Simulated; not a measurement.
# CaNi2Si2, PBE: a self-consistent calculation at fixed positions

Program: an electronic-structure code (development build), plane waves with its own PAW datasets. The cell is a crystal's, with a point defect. It was generated, and needn't be a real material.

## Input

Lengths are in Å, energies in eV and positions fractional. Keys for the starting density, mixing and convergence are left out.

```yaml
crystal:
  lattice:
    - [-0.036251, 3.969656, 0.027228]
    - [4.003879, -0.036251, -0.025787]
    - [2.014944, 1.933831, -4.768971]
  atoms:
    - { symbol: Ca, position: [0.048967, 0.99374, 0.020093] }
    - { symbol: Ni, position: [0.764718, 0.264465, 0.490575] }
    - { symbol: Si, position: [0.258489, 0.770181, 0.47147] }
    - { symbol: Si, position: [0.404422, 0.347051, 0.268965] }
    - { symbol: Ni, position: [0.587306, 0.580401, 0.739264] }
kpoints:
  mp_grid: { grid: [5, 5, 4], shift: [0.5, 0.5, 0.0] }
magnetization:
  spin_polarized: false
scf:
  occupations: { method: fermi_dirac }
  lower_state_search: "off"
hamiltonian:
  pseudopotentials: { kind: paw }
  xc: pbe
basis:
  ecutwfc: 420
```

## Result

- Free energy: -14768.6852 eV per cell, -2953.7370 eV per atom (its zero depends on the PAW datasets)
- Energy extrapolated to zero smearing: -14768.6373 eV per cell
- Valence electrons: 54
- k-points at the start of the run: 51
- Spin: not polarised

Electrons near each atom are the smooth valence density's integral over a sphere (radii in Å: Ca 1.40, Ni 1.38, Si 1.40). The spheres may overlap, only waves up to 11 Å⁻¹ are summed, and the values aren't ionic charges.

| Atom | Electrons |
|---|---|
| Ca 1 | 8.62 |
| Ni 2 | 18.05 |
| Si 3 | 3.82 |
| Si 4 | 3.99 |
| Ni 5 | 17.94 |

Long-wave Fourier components of the smooth valence density, as its integral over the cell times exp(-iG·r), in electrons:

| h k l | d, Å | Re | Im |
|---|---|---|---|
| 0 0 1 | 4.769 | -12.1 | 11.2 |
| 0 1 1 | 3.708 | -0.51 | 0.19 |
| 1 0 0 | 3.682 | -6.59 | 17.8 |
| 0 1 0 | 3.675 | -8.56 | -7.04 |
| 1 0 1 | 3.647 | -2.37 | -27.5 |
| 1 -1 0 | 2.844 | 4.94 | -2.83 |
| 1 1 1 | 2.793 | 2.72 | 6.77 |
| 0 1 2 | 2.505 | 16.8 | -16.9 |
| 1 0 -1 | 2.498 | 10.4 | -2.86 |
| 0 1 -1 | 2.474 | 13.4 | 22.5 |
| 1 0 2 | 2.465 | 15.4 | 4.58 |
| 1 -1 -1 | 2.463 | 16.0 | -13.4 |
| 1 -1 1 | 2.423 | 16.0 | 10.5 |
| 1 1 0 | 2.411 | 22.6 | -13.5 |

This state isn't known to be the ground state.
